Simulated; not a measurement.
# Sr2F12Pb2, PBE: a self-consistent calculation at fixed positions

Program: an electronic-structure code (development build), plane waves with its own PAW datasets. The cell is a slab in vacuum. It was generated, and needn't be a real material.

## Input

Lengths are in Å, energies in eV and positions fractional. Keys for the starting density, mixing and convergence are left out.

```yaml
crystal:
  lattice:
    - [5.335345, 0.0, 0.0]
    - [0.239591, -8.948922, 0.0]
    - [0.0, 0.0, 16.185169]
  atoms:
    - { symbol: Sr, position: [0.97248, 0.004854, 0.119483] }
    - { symbol: Sr, position: [0.994139, 0.498087, 0.108336] }
    - { symbol: F, position: [0.170223, 0.263773, 0.166568] }
    - { symbol: F, position: [0.804133, 0.742815, 0.174282] }
    - { symbol: F, position: [0.763783, 0.253012, 0.042188] }
    - { symbol: F, position: [0.182326, 0.761135, 0.049628] }
    - { symbol: F, position: [0.809768, 0.761308, 0.050358] }
    - { symbol: F, position: [0.169857, 0.263502, 0.054027] }
    - { symbol: F, position: [0.149171, 0.741721, 0.175022] }
    - { symbol: F, position: [0.796978, 0.245082, 0.178904] }
    - { symbol: F, position: [0.994325, 0.511911, 0.271972] }
    - { symbol: F, position: [0.499963, 0.014096, 0.114437] }
    - { symbol: F, position: [0.495087, 0.014667, 0.284] }
    - { symbol: F, position: [0.467125, 0.515517, 0.263934] }
    - { symbol: Pb, position: [0.465851, 0.247221, 0.25736] }
    - { symbol: Pb, position: [0.486597, 0.745055, 0.272714] }
kpoints:
  mp_grid: { grid: [4, 2, 1], shift: [0.5, 0.0, 0.0] }
magnetization:
  spin_polarized: false
scf:
  occupations: { method: fermi_dirac }
  lower_state_search: "off"
hamiltonian:
  pseudopotentials: { kind: paw }
  xc: pbe
basis:
  ecutwfc: 420
```

## Result

- Free energy: -40597.4964 eV per cell, -2537.3435 eV per atom (its zero depends on the PAW datasets)
- Energy extrapolated to zero smearing: -40597.2090 eV per cell
- Valence electrons: 132
- k-points at the start of the run: 4
- Spin: not polarised

Electrons near each atom are the smooth valence density's integral over a sphere (radii in Å: Sr 1.40, F 0.96, Pb 1.40). The spheres may overlap, only waves up to 11 Å⁻¹ are summed, and the values aren't ionic charges.

| Atom | Electrons |
|---|---|
| Sr 1 | 7.94 |
| Sr 2 | 7.96 |
| F 3 | 6.67 |
| F 4 | 6.62 |
| F 5 | 6.50 |
| F 6 | 6.49 |
| F 7 | 6.50 |
| F 8 | 6.53 |
| F 9 | 6.62 |
| F 10 | 6.68 |
| F 11 | 6.57 |
| F 12 | 6.60 |
| F 13 | 6.68 |
| F 14 | 6.69 |
| Pb 15 | 11.94 |
| Pb 16 | 11.87 |

Long-wave Fourier components of the smooth valence density, as the integral over the cell of the density times exp(-iG·r), in electrons:

| h k l | d, Å | Re | Im |
|---|---|---|---|
| 0 0 1 | 16.185 | 53.6 | -97.8 |
| 0 1 0 | 8.949 | -0.94 | -0.48 |
| 0 0 2 | 8.093 | -33.9 | -51.1 |
| 0 1 1 | 7.832 | 4.88 | 0.93 |
| 0 1 -1 | 7.832 | 4.81 | -5.15 |
| 0 1 2 | 6.002 | 4.92 | -7.30 |
| 0 1 -2 | 6.002 | 10.8 | 5.79 |
| 0 0 3 | 5.395 | -7.24 | 3.55 |
| 1 0 0 | 5.333 | -0.29 | -0.58 |
| 1 0 1 | 5.066 | 19.8 | 12.5 |
| 1 0 -1 | 5.066 | 24.0 | -6.94 |
| 1 1 0 | 4.636 | -14.5 | 5.67 |
| 0 1 3 | 4.620 | -4.83 | -9.12 |
| 0 1 -3 | 4.620 | -3.61 | 14.9 |

This state isn't known to be the ground state.
